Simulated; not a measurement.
# Ba2Cu3Br6, PBE: a self-consistent calculation at fixed positions

Program: an electronic-structure code (development build), plane waves with its own PAW datasets. The cell is a known structure type with other elements put in, then strained and with its atoms displaced. It was generated, and needn't be a real material.

## Input

Lengths are in Å, energies in eV and positions fractional. Keys for the starting density, mixing and convergence are left out.

```yaml
crystal:
  lattice:
    - [0.076455, 6.172574, 0.12135]
    - [6.346782, 0.076455, 0.000467]
    - [3.211005, 2.965062, -8.276437]
  atoms:
    - { symbol: Ba, position: [0.36796, 0.379098, 0.251342] }
    - { symbol: Ba, position: [0.664451, 0.631785, 0.718265] }
    - { symbol: Cu, position: [0.502794, 0.007713, 0.987705] }
    - { symbol: Cu, position: [0.99924, 0.506893, 0.989106] }
    - { symbol: Cu, position: [0.037794, 0.991967, 0.015998] }
    - { symbol: Br, position: [0.757053, 0.266306, 0.493386] }
    - { symbol: Br, position: [0.244784, 0.736533, 0.513973] }
    - { symbol: Br, position: [0.237076, 0.225477, 0.017556] }
    - { symbol: Br, position: [0.241898, 0.720702, 0.014209] }
    - { symbol: Br, position: [0.742087, 0.766046, 0.99351] }
    - { symbol: Br, position: [0.744023, 0.257209, 0.001944] }
kpoints:
  mp_grid: { grid: [3, 3, 2], shift: [0.5, 0.5, 0.0] }
magnetization:
  spin_polarized: false
scf:
  occupations: { method: fermi_dirac }
  lower_state_search: "off"
hamiltonian:
  pseudopotentials: { kind: paw }
  xc: pbe
basis:
  ecutwfc: 420
```

## Result

- Free energy: -48476.8533 eV per cell, -4406.9867 eV per atom (its zero depends on the PAW datasets)
- Energy extrapolated to zero smearing: -48476.8183 eV per cell
- Valence electrons: 119
- k-points at the start of the run: 10
- Spin: not polarised

Electrons near each atom are the smooth valence density's integral over a sphere (radii in Å: Ba 1.40, Cu 1.40, Br 1.40). The spheres may overlap, only waves up to 11 Å⁻¹ are summed, and the values aren't ionic charges.

| Atom | Electrons |
|---|---|
| Ba 1 | 7.41 |
| Ba 2 | 7.32 |
| Cu 3 | 19.42 |
| Cu 4 | 19.33 |
| Cu 5 | 19.51 |
| Br 6 | 6.04 |
| Br 7 | 6.04 |
| Br 8 | 7.03 |
| Br 9 | 6.76 |
| Br 10 | 6.62 |
| Br 11 | 6.53 |

Long-wave Fourier components of the smooth valence density, as its integral over the cell times exp(-iG·r), in electrons:

| h k l | d, Å | Re | Im |
|---|---|---|---|
| 0 0 1 | 8.333 | 65.0 | -0.14 |
| 0 1 1 | 5.931 | 8.43 | -1.36 |
| 0 1 0 | 5.929 | 6.48 | 1.05 |
| 1 0 0 | 5.859 | 9.25 | -2.88 |
| 1 0 1 | 5.713 | 5.37 | -5.44 |
| 1 1 1 | 4.478 | -15.5 | -5.48 |
| 1 -1 0 | 4.370 | -15.6 | -6.24 |
| 1 0 -1 | 4.210 | 25.6 | -3.47 |
| 0 1 2 | 4.181 | 24.7 | -0.84 |
| 0 1 -1 | 4.178 | 26.3 | 1.09 |
| 0 0 2 | 4.166 | 64.6 | -2.49 |
| 1 0 2 | 4.050 | 19.7 | -6.00 |
| 1 1 0 | 3.991 | -9.23 | -1.04 |
| 1 -1 -1 | 3.915 | -10.1 | -0.90 |

This state isn't known to be the ground state.
